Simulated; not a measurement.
# Nd2W3, r2SCAN: a self-consistent calculation at fixed positions

Program: an electronic-structure code (development build), plane waves with its own PAW datasets. The cell is a crystal's, with a point defect. It was generated, and needn't be a real material.

## Input

Lengths are in Å, energies in eV and positions fractional. Keys for the starting density, mixing and convergence are left out.

```yaml
crystal:
  lattice:
    - [-0.21051, 3.963532, 4.028122]
    - [4.064557, -0.291911, 4.109524]
    - [3.833831, 3.814208, -0.061185]
  atoms:
    - { symbol: Nd, position: [0.975665, 0.996837, 0.002684] }
    - { symbol: Nd, position: [0.270802, 0.230338, 0.233487] }
    - { symbol: W, position: [0.624924, 0.617126, 0.657969] }
    - { symbol: W, position: [0.12828, 0.641826, 0.601413] }
    - { symbol: W, position: [0.637857, 0.622269, 0.13487] }
kpoints:
  mp_grid: { grid: [4, 4, 4], shift: [0.5, 0.5, 0.5] }
magnetization:
  spin_polarized: false
scf:
  occupations: { method: fermi_dirac }
  lower_state_search: standard
hamiltonian:
  pseudopotentials: { kind: paw }
  xc: r2scan
basis:
  ecutwfc: 500
```

## Result

- Free energy: -45871.4511 eV per cell, -9174.2902 eV per atom (its zero depends on the PAW datasets)
- Energy extrapolated to zero smearing: -45871.0827 eV per cell
- Valence electrons: 70
- k-points at the start of the run: 32
- Spin: not polarised

Electrons near each atom are the smooth valence density's integral over a sphere (radii in Å: Nd 1.40, W 1.40). The spheres may overlap, only waves up to 11 Å⁻¹ are summed, and the values aren't ionic charges.

| Atom | Electrons |
|---|---|
| Nd 1 | 11.54 |
| Nd 2 | 11.51 |
| W 3 | 12.31 |
| W 4 | 12.25 |
| W 5 | 12.31 |

Long-wave Fourier components of the smooth valence density, as its integral over the cell times exp(-iG·r), in electrons:

| h k l | d, Å | Re | Im |
|---|---|---|---|
| 0 1 0 | 4.922 | -11.2 | 13.4 |
| 1 0 0 | 4.794 | 1.45 | -0.34 |
| 0 0 1 | 4.559 | 3.50 | -2.64 |
| 1 1 1 | 4.468 | 1.54 | 3.24 |
| 1 1 0 | 4.098 | 0.99 | -8.07 |
| 0 1 1 | 4.036 | -0.45 | -11.4 |
| 1 0 1 | 4.015 | -1.96 | 11.0 |
| 1 -1 0 | 3.015 | 19.9 | -2.47 |
| 0 1 -1 | 2.919 | 18.9 | -0.15 |
| 1 2 1 | 2.878 | 18.7 | 1.85 |
| 1 0 -1 | 2.873 | 5.22 | 2.33 |
| 2 1 1 | 2.819 | 5.04 | 1.35 |
| 1 1 2 | 2.704 | 5.36 | 6.47 |
| 1 -1 1 | 2.528 | 9.80 | -7.26 |

This state isn't known to be the ground state.
